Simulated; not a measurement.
# SOsO4, PBE: a self-consistent calculation at fixed positions

Program: an electronic-structure code (development build), plane waves with its own PAW datasets. The cell is disordered. It was generated, and needn't be a real material.

## Input

Lengths are in Å, energies in eV and positions fractional. Keys for the starting density, mixing and convergence are left out.

```yaml
crystal:
  lattice:
    - [4.38851, 0.280675, 1.117949]
    - [-0.676644, 4.389811, -0.360841]
    - [0.38033, -0.430003, 4.313216]
  atoms:
    - { symbol: S, position: [0.840484, 0.4069, 0.034417] }
    - { symbol: Os, position: [0.717866, 0.825165, 0.655504] }
    - { symbol: O, position: [0.174478, 0.367276, 0.333977] }
    - { symbol: O, position: [0.372841, 0.302516, 0.805647] }
    - { symbol: O, position: [0.375741, 0.791578, 0.264434] }
    - { symbol: O, position: [0.09841, 0.905672, 0.020657] }
kpoints:
  mp_grid: { grid: [4, 4, 5], shift: [0.0, 0.5, 0.5] }
magnetization:
  spin_polarized: false
scf:
  occupations: { method: fermi_dirac }
  lower_state_search: "off"
hamiltonian:
  pseudopotentials: { kind: paw }
  xc: pbe
basis:
  ecutwfc: 420
```

## Result

- Free energy: -14535.5253 eV per cell, -2422.5876 eV per atom (its zero depends on the PAW datasets)
- Energy extrapolated to zero smearing: -14535.4038 eV per cell
- Valence electrons: 46
- k-points at the start of the run: 40
- Spin: not polarised

Electrons near each atom are the smooth valence density's integral over a sphere (radii in Å: S 1.32, Os 1.40, O 0.95). The spheres may overlap, only waves up to 11 Å⁻¹ are summed, and the values aren't ionic charges.

| Atom | Electrons |
|---|---|
| S 1 | 4.74 |
| Os 2 | 13.90 |
| O 3 | 5.18 |
| O 4 | 5.22 |
| O 5 | 5.22 |
| O 6 | 5.24 |

Long-wave Fourier components of the smooth valence density, as its integral over the cell times exp(-iG·r), in electrons:

| h k l | d, Å | Re | Im |
|---|---|---|---|
| 0 1 0 | 4.369 | 2.63 | 7.53 |
| 1 0 0 | 4.290 | -1.05 | -0.12 |
| 0 0 1 | 4.061 | 0.86 | 3.41 |
| 1 0 1 | 3.549 | -7.18 | -8.67 |
| 0 1 -1 | 3.257 | 1.58 | -7.57 |
| 1 -1 0 | 3.137 | 8.21 | 5.02 |
| 1 -1 1 | 3.044 | -1.70 | 1.22 |
| 1 1 0 | 2.991 | -8.17 | 1.07 |
| 0 1 1 | 2.755 | -0.64 | 0.04 |
| 1 0 -1 | 2.577 | 12.4 | -0.65 |
| 1 1 1 | 2.535 | 1.27 | -8.46 |
| 1 1 -1 | 2.299 | 14.7 | 4.52 |
| 2 0 1 | 2.199 | 4.36 | -1.76 |
| 0 2 0 | 2.185 | -7.49 | 15.5 |

This state isn't known to be the ground state.
